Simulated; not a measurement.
# Cs5P15Zn20, r2SCAN: a self-consistent calculation at fixed positions

Program: an electronic-structure code (development build), plane waves with its own PAW datasets. The cell is a slab in vacuum. It was generated, and needn't be a real material.

## Input

Lengths are in Å, energies in eV and positions fractional. Keys for the starting density, mixing and convergence are left out.

```yaml
crystal:
  lattice:
    - [4.015443, 0.0, 0.0]
    - [-0.283501, -11.635528, 0.0]
    - [0.0, 0.0, 34.91690194]
  atoms:
    - { symbol: Cs, position: [0.955337, 0.514471, 0.24343511] }
    - { symbol: Cs, position: [0.999187, 0.649674, 0.34393281] }
    - { symbol: Cs, position: [0.01521, 0.7929, 0.45424156] }
    - { symbol: Cs, position: [0.971817, 0.925107, 0.55931129] }
    - { symbol: Cs, position: [0.971511, 0.029808, 0.65819771] }
    - { symbol: P, position: [0.538575, 0.779609, 0.26959995] }
    - { symbol: P, position: [0.504362, 0.900365, 0.37080263] }
    - { symbol: P, position: [0.47499, 0.028943, 0.48199089] }
    - { symbol: P, position: [0.546732, 0.161059, 0.58885592] }
    - { symbol: P, position: [0.465397, 0.293655, 0.69237572] }
    - { symbol: P, position: [0.543057, 0.40331, 0.31931444] }
    - { symbol: P, position: [0.465619, 0.502933, 0.41560986] }
    - { symbol: P, position: [0.517248, 0.651509, 0.52472895] }
    - { symbol: P, position: [0.406198, 0.776848, 0.63532885] }
    - { symbol: P, position: [0.480233, 0.92461, 0.73598551] }
    - { symbol: P, position: [0.978501, 0.097742, 0.29020784] }
    - { symbol: P, position: [0.023822, 0.208987, 0.39804223] }
    - { symbol: P, position: [0.0022, 0.344608, 0.50238451] }
    - { symbol: P, position: [0.986762, 0.480567, 0.60521402] }
    - { symbol: P, position: [0.003071, 0.616162, 0.71477285] }
    - { symbol: Zn, position: [0.490209, 0.950769, 0.31348016] }
    - { symbol: Zn, position: [0.512647, 0.070588, 0.42007996] }
    - { symbol: Zn, position: [0.504087, 0.210028, 0.52046275] }
    - { symbol: Zn, position: [0.504009, 0.334532, 0.62843104] }
    - { symbol: Zn, position: [0.500088, 0.478673, 0.73331848] }
    - { symbol: Zn, position: [0.020198, 0.876401, 0.25920054] }
    - { symbol: Zn, position: [0.97252, 0.01231, 0.36410613] }
    - { symbol: Zn, position: [0.981022, 0.114742, 0.4707016] }
    - { symbol: Zn, position: [0.007631, 0.285703, 0.57386977] }
    - { symbol: Zn, position: [0.010183, 0.415551, 0.68246357] }
    - { symbol: Zn, position: [0.447533, 0.192067, 0.27741787] }
    - { symbol: Zn, position: [0.523201, 0.324107, 0.38252735] }
    - { symbol: Zn, position: [0.457792, 0.464124, 0.48545534] }
    - { symbol: Zn, position: [0.523778, 0.630625, 0.59350485] }
    - { symbol: Zn, position: [0.547933, 0.72842, 0.70706984] }
    - { symbol: Zn, position: [0.973963, 0.278768, 0.32888705] }
    - { symbol: Zn, position: [0.054128, 0.423273, 0.43759835] }
    - { symbol: Zn, position: [0.973318, 0.558697, 0.53986369] }
    - { symbol: Zn, position: [0.978008, 0.695559, 0.64270529] }
    - { symbol: Zn, position: [0.97153, 0.810674, 0.75656489] }
kpoints:
  mp_grid: { grid: [5, 2, 1], shift: [0.5, 0.0, 0.0] }
magnetization:
  spin_polarized: false
scf:
  occupations: { method: fermi_dirac }
  lower_state_search: "off"
hamiltonian:
  pseudopotentials: { kind: paw }
  xc: r2scan
efield:
  axis: 3
  dipole_correction: true
basis:
  ecutwfc: 500
```

## Result

- Free energy: -106336.7832 eV per cell, -2658.4196 eV per atom (its zero depends on the PAW datasets)
- Energy extrapolated to zero smearing: -106336.7286 eV per cell
- Valence electrons: 360
- k-points at the start of the run: 6
- Spin: not polarised

Electrons near each atom are the smooth valence density's integral over a sphere (radii in Å: Cs 1.40, P 1.39, Zn 1.40). The spheres may overlap, only waves up to 11 Å⁻¹ are summed, and the values aren't ionic charges.

| Atom | Electrons |
|---|---|
| Cs 1 | 6.69 |
| Cs 2 | 6.71 |
| Cs 3 | 6.69 |
| Cs 4 | 6.70 |
| Cs 5 | 6.69 |
| P 6 | 4.51 |
| P 7 | 4.78 |
| P 8 | 4.80 |
| P 9 | 4.52 |
| P 10 | 4.46 |
| P 11 | 4.46 |
| P 12 | 4.79 |
| P 13 | 4.63 |
| P 14 | 4.96 |
| P 15 | 4.27 |
| P 16 | 4.61 |
| P 17 | 4.60 |
| P 18 | 4.62 |
| P 19 | 4.52 |
| P 20 | 4.59 |
| Zn 21 | 11.50 |
| Zn 22 | 11.35 |
| Zn 23 | 11.21 |
| Zn 24 | 11.27 |
| Zn 25 | 10.96 |
| Zn 26 | 11.25 |
| Zn 27 | 11.34 |
| Zn 28 | 11.42 |
| Zn 29 | 11.23 |
| Zn 30 | 11.21 |
| Zn 31 | 11.26 |
| Zn 32 | 11.44 |
| Zn 33 | 11.36 |
| Zn 34 | 11.39 |
| Zn 35 | 11.40 |
| Zn 36 | 11.34 |
| Zn 37 | 11.66 |
| Zn 38 | 11.41 |
| Zn 39 | 11.65 |
| Zn 40 | 11.07 |

Long-wave Fourier components of the smooth valence density, as its integral over the cell times exp(-iG·r), in electrons:

| h k l | d, Å | Re | Im |
|---|---|---|---|
| 0 0 1 | 34.917 | -215 | -2.50 |
| 0 0 2 | 17.459 | -18.1 | 1.84 |
| 0 0 3 | 11.639 | 64.8 | 1.26 |
| 0 1 0 | 11.636 | -18.4 | -21.7 |
| 0 1 1 | 11.039 | -17.2 | -9.21 |
| 0 1 -1 | 11.039 | 50.5 | 79.0 |
| 0 1 2 | 9.682 | 13.9 | 2.98 |
| 0 1 -2 | 9.682 | -37.9 | -80.7 |
| 0 0 4 | 8.729 | 20.4 | -3.23 |
| 0 1 3 | 8.229 | 6.45 | 2.64 |
| 0 1 -3 | 8.229 | 4.90 | 7.92 |
| 0 0 5 | 6.983 | -36.3 | 0.81 |
| 0 1 4 | 6.983 | -5.76 | 0.10 |
| 0 1 -4 | 6.983 | 5.45 | 36.3 |

This state isn't known to be the ground state.
